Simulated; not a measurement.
# Ta4Te8Co4S, r2SCAN +U: a self-consistent calculation at fixed positions

Program: an electronic-structure code (development build), plane waves with its own PAW datasets. The cell is a crystal's, with a point defect. It was generated, and needn't be a real material.

## Input

Lengths are in Å, energies in eV and positions fractional. Keys for the starting density, mixing and convergence are left out.

```yaml
crystal:
  lattice:
    - [8.598968, 0.033542, 0.000746]
    - [0.025776, 6.544717, -0.044651]
    - [-3.704828, -0.064044, 7.294781]
  atoms:
    - { symbol: Ta, position: [0.504395, 0.480215, 0.207305] }
    - { symbol: Ta, position: [0.500615, 0.99361, 0.299539] }
    - { symbol: Ta, position: [0.502411, 0.511614, 0.795495] }
    - { symbol: Ta, position: [0.48674, 0.021765, 0.686109] }
    - { symbol: Te, position: [0.187793, 0.751458, 0.083547] }
    - { symbol: Te, position: [0.822297, 0.254452, 0.410843] }
    - { symbol: Te, position: [0.822321, 0.252962, 0.921961] }
    - { symbol: Te, position: [0.175982, 0.754884, 0.591839] }
    - { symbol: Te, position: [0.724686, 0.74344, 0.636928] }
    - { symbol: Te, position: [0.270578, 0.243467, 0.860519] }
    - { symbol: Te, position: [0.27533, 0.259851, 0.372015] }
    - { symbol: Te, position: [0.735082, 0.751423, 0.14873] }
    - { symbol: Co, position: [0.394024, 0.661077, 0.448001], spin: 3.0 }
    - { symbol: Co, position: [0.599237, 0.146509, 0.056354], spin: 3.0 }
    - { symbol: Co, position: [0.603768, 0.336368, 0.553043], spin: 3.0 }
    - { symbol: Co, position: [0.405855, 0.845438, 0.950569], spin: 3.0 }
    - { symbol: S, position: [0.009623, 0.994978, 0.306137] }
kpoints:
  mp_grid: { grid: [3, 3, 3], shift: [0.5, 0.0, 0.5] }
magnetization:
  spin_polarized: true
scf:
  occupations: { method: fermi_dirac, width: 0.0759 }
hamiltonian:
  pseudopotentials: { kind: paw }
  xc: r2scan
  hubbard:
    projectors: all-electron-ortho-atomic
    sites: [{ species: Co, l: d, u_eff: 5.0 }]
basis:
  ecutwfc: 500
```

## Result

- Free energy: -117160.1862 eV per cell, -6891.7757 eV per atom (its zero depends on the PAW datasets)
- Energy extrapolated to zero smearing: -117160.0984 eV per cell
- Valence electrons: 254
- k-points at the start of the run: 14
- Spin: collinear

Electrons near each atom are the smooth valence density's integral over a sphere (radii in Å: Ta 1.40, Te 1.40, Co 1.39, S 1.32). The spheres may overlap, only waves up to 11 Å⁻¹ are summed, and the values aren't ionic charges. The spin moments are the program's own, from other spheres that don't overlap.

| Atom | Electrons | Spin moment, μB |
|---|---|---|
| Ta 1 | 10.97 | -0.15 |
| Ta 2 | 10.98 | -0.12 |
| Ta 3 | 10.94 | -0.25 |
| Ta 4 | 10.98 | -0.24 |
| Te 5 | 14.13 | -0.03 |
| Te 6 | 14.14 | -0.04 |
| Te 7 | 14.08 | -0.03 |
| Te 8 | 14.12 | -0.02 |
| Te 9 | 14.11 | 0.00 |
| Te 10 | 14.11 | 0.00 |
| Te 11 | 14.19 | 0.00 |
| Te 12 | 14.13 | 0.00 |
| Co 13 | 16.64 | 1.85 |
| Co 14 | 16.69 | 1.82 |
| Co 15 | 16.70 | 1.86 |
| Co 16 | 16.69 | 1.84 |
| S 17 | 5.28 | 0.12 |

Long-wave Fourier components of the smooth valence density, as its integral over the cell times exp(-iG·r), in electrons:

| h k l | d, Å | Re | Im |
|---|---|---|---|
| 1 0 0 | 7.667 | -75.7 | -0.73 |
| 0 0 1 | 7.295 | -4.21 | -6.05 |
| 1 0 -1 | 7.140 | -3.28 | 4.84 |
| 0 1 0 | 6.544 | 6.19 | -1.14 |
| 1 1 0 | 4.980 | 27.8 | -0.76 |
| 1 -1 0 | 4.976 | -22.8 | -2.87 |
| 0 1 -1 | 4.904 | 18.8 | 5.13 |
| 1 1 -1 | 4.859 | -22.6 | 2.67 |
| 0 1 1 | 4.838 | 19.0 | -3.51 |
| 1 -1 -1 | 4.791 | -23.8 | 4.47 |
| 1 0 1 | 4.386 | 2.17 | -2.56 |
| 2 0 -1 | 4.285 | -1.75 | 3.69 |
| 1 0 -2 | 4.089 | -29.7 | -5.74 |
| 2 0 0 | 3.834 | -18.4 | 1.54 |

This state isn't known to be the ground state.
